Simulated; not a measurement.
# Na4H2, a composed functional: a self-consistent calculation at fixed positions

Program: an electronic-structure code (development build), plane waves with its own PAW datasets. The cell is a known structure type with other elements put in, at an estimated volume, with no exact symmetry. It was generated, and needn't be a real material.

## Input

Lengths are in Å, energies in eV and positions fractional. Keys for the starting density, mixing and convergence are left out.

```yaml
crystal:
  lattice:
    - [3.94675862, -0.01771246, -0.02261915]
    - [-0.0176816, 3.87658071, 0.02673643]
    - [1.54334562, 0.03742583, 6.46807254]
  atoms:
    - { symbol: Na, position: [0.922907, 0.26377, 0.230189] }
    - { symbol: Na, position: [0.086695, 0.788996, 0.766994] }
    - { symbol: Na, position: [0.534964, 0.259275, 0.803202] }
    - { symbol: Na, position: [0.479104, 0.764208, 0.164856] }
    - { symbol: H, position: [0.649312, 0.235908, 0.394158] }
    - { symbol: H, position: [0.380819, 0.750688, 0.607995] }
kpoints:
  mp_grid: { grid: [5, 5, 3], shift: [0.5, 0.0, 0.0] }
magnetization:
  spin_polarized: false
scf:
  occupations: { method: gaussian, width: 0.0116 }
  lower_state_search: "off"
hamiltonian:
  pseudopotentials: { kind: paw }
  xc: { exchange: { slater: 0.64, pbe: 0.36 }, correlation: lda }
basis:
  ecutwfc: 420
```

## Result

- Free energy: -5937.8879 eV per cell, -989.6480 eV per atom (its zero depends on the PAW datasets)
- Energy extrapolated to zero smearing: -5937.8877 eV per cell
- Valence electrons: 38
- k-points at the start of the run: 38
- Spin: not polarised

Electrons near each atom are the smooth valence density's integral over a sphere (radii in Å: Na 1.40, H 0.66). The spheres may overlap, only waves up to 11 Å⁻¹ are summed, and the values aren't ionic charges.

| Atom | Electrons |
|---|---|
| Na 1 | 8.83 |
| Na 2 | 8.80 |
| Na 3 | 8.38 |
| Na 4 | 8.37 |
| H 5 | 0.68 |
| H 6 | 0.68 |

Long-wave Fourier components of the smooth valence density, as its integral over the cell times exp(-iG·r), in electrons:

| h k l | d, Å | Re | Im |
|---|---|---|---|
| 0 0 1 | 6.476 | 7.18 | 0.73 |
| 0 1 0 | 3.876 | 1.44 | -0.21 |
| 1 0 0 | 3.844 | -3.06 | 0.38 |
| 1 0 1 | 3.693 | 2.18 | -0.84 |
| 0 1 1 | 3.346 | -1.99 | 2.39 |
| 0 1 -1 | 3.306 | 2.45 | -0.18 |
| 0 0 2 | 3.238 | -21.3 | -1.99 |
| 1 0 -1 | 3.019 | -8.31 | 0.69 |
| 1 0 2 | 2.810 | -4.38 | 1.29 |
| 1 -1 0 | 2.746 | -8.89 | -0.63 |
| 1 1 0 | 2.713 | 10.0 | -1.65 |
| 1 -1 1 | 2.679 | 21.1 | 2.82 |
| 1 1 1 | 2.669 | -20.0 | 1.98 |
| 0 1 2 | 2.502 | 6.79 | 1.75 |

This state isn't known to be the ground state.
